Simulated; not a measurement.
# O6H2Ni2, r2SCAN: a self-consistent calculation at fixed positions

Program: an electronic-structure code (development build), plane waves with its own PAW datasets. The cell is a known structure type with other elements put in, then strained and with its atoms displaced. It was generated, and needn't be a real material.

## Input

Lengths are in Å, energies in eV and positions fractional. Keys for the starting density, mixing and convergence are left out.

```yaml
crystal:
  lattice:
    - [2.241243, -4.281432, 0.047654]
    - [-0.066353, 2.730662, -3.928432]
    - [5.269788, 0.007223, 0.091915]
  atoms:
    - { symbol: O, position: [0.850734, 0.794713, 0.73386] }
    - { symbol: O, position: [0.488658, 0.048344, 0.729416] }
    - { symbol: O, position: [0.198205, 0.424622, 0.748287] }
    - { symbol: O, position: [0.183726, 0.223667, 0.27038] }
    - { symbol: O, position: [0.488796, 0.944825, 0.276448] }
    - { symbol: O, position: [0.768271, 0.554438, 0.262428] }
    - { symbol: H, position: [0.693664, 0.843636, 0.443838] }
    - { symbol: H, position: [0.290142, 0.143366, 0.568162] }
    - { symbol: Ni, position: [0.290517, 0.644108, 0.063179] }
    - { symbol: Ni, position: [0.729078, 0.360685, 0.931706] }
kpoints:
  mp_grid: { grid: [5, 5, 4], shift: [0.5, 0.0, 0.5] }
magnetization:
  spin_polarized: false
scf:
  occupations: { method: fermi_dirac }
  lower_state_search: "off"
hamiltonian:
  pseudopotentials: { kind: paw }
  xc: r2scan
basis:
  ecutwfc: 500
```

## Result

- Free energy: -15115.1176 eV per cell, -1511.5118 eV per atom (its zero depends on the PAW datasets)
- Energy extrapolated to zero smearing: -15114.9733 eV per cell
- Valence electrons: 74
- k-points at the start of the run: 50
- Spin: not polarised

Electrons near each atom are the smooth valence density's integral over a sphere (radii in Å: O 0.95, H 0.66, Ni 1.38). The spheres may overlap, only waves up to 11 Å⁻¹ are summed, and the values aren't ionic charges.

| Atom | Electrons |
|---|---|
| O 1 | 5.40 |
| O 2 | 5.41 |
| O 3 | 5.47 |
| O 4 | 5.39 |
| O 5 | 5.42 |
| O 6 | 5.42 |
| H 7 | 0.32 |
| H 8 | 0.34 |
| Ni 9 | 17.77 |
| Ni 10 | 17.98 |

Long-wave Fourier components of the smooth valence density, as its integral over the cell times exp(-iG·r), in electrons:

| h k l | d, Å | Re | Im |
|---|---|---|---|
| 0 0 1 | 4.484 | 23.8 | 0.56 |
| 1 -1 0 | 3.986 | -16.4 | 0.03 |
| 1 0 1 | 3.950 | -14.1 | 2.64 |
| 0 1 0 | 3.921 | -15.4 | -0.21 |
| 1 -1 1 | 3.580 | -11.6 | 0.22 |
| 1 0 0 | 3.513 | -8.37 | -0.65 |
| 0 1 1 | 3.476 | -11.2 | 0.81 |
| 1 0 2 | 2.611 | -18.9 | 1.12 |
| 0 1 -1 | 2.610 | -21.6 | -0.08 |
| 1 -1 -1 | 2.605 | -19.8 | 1.95 |
| 2 -1 1 | 2.416 | 14.9 | -1.60 |
| 1 -2 0 | 2.391 | 13.9 | -0.86 |
| 1 1 1 | 2.355 | 13.0 | -1.52 |
| 1 -1 2 | 2.279 | 0.96 | 0.55 |

This state isn't known to be the ground state.
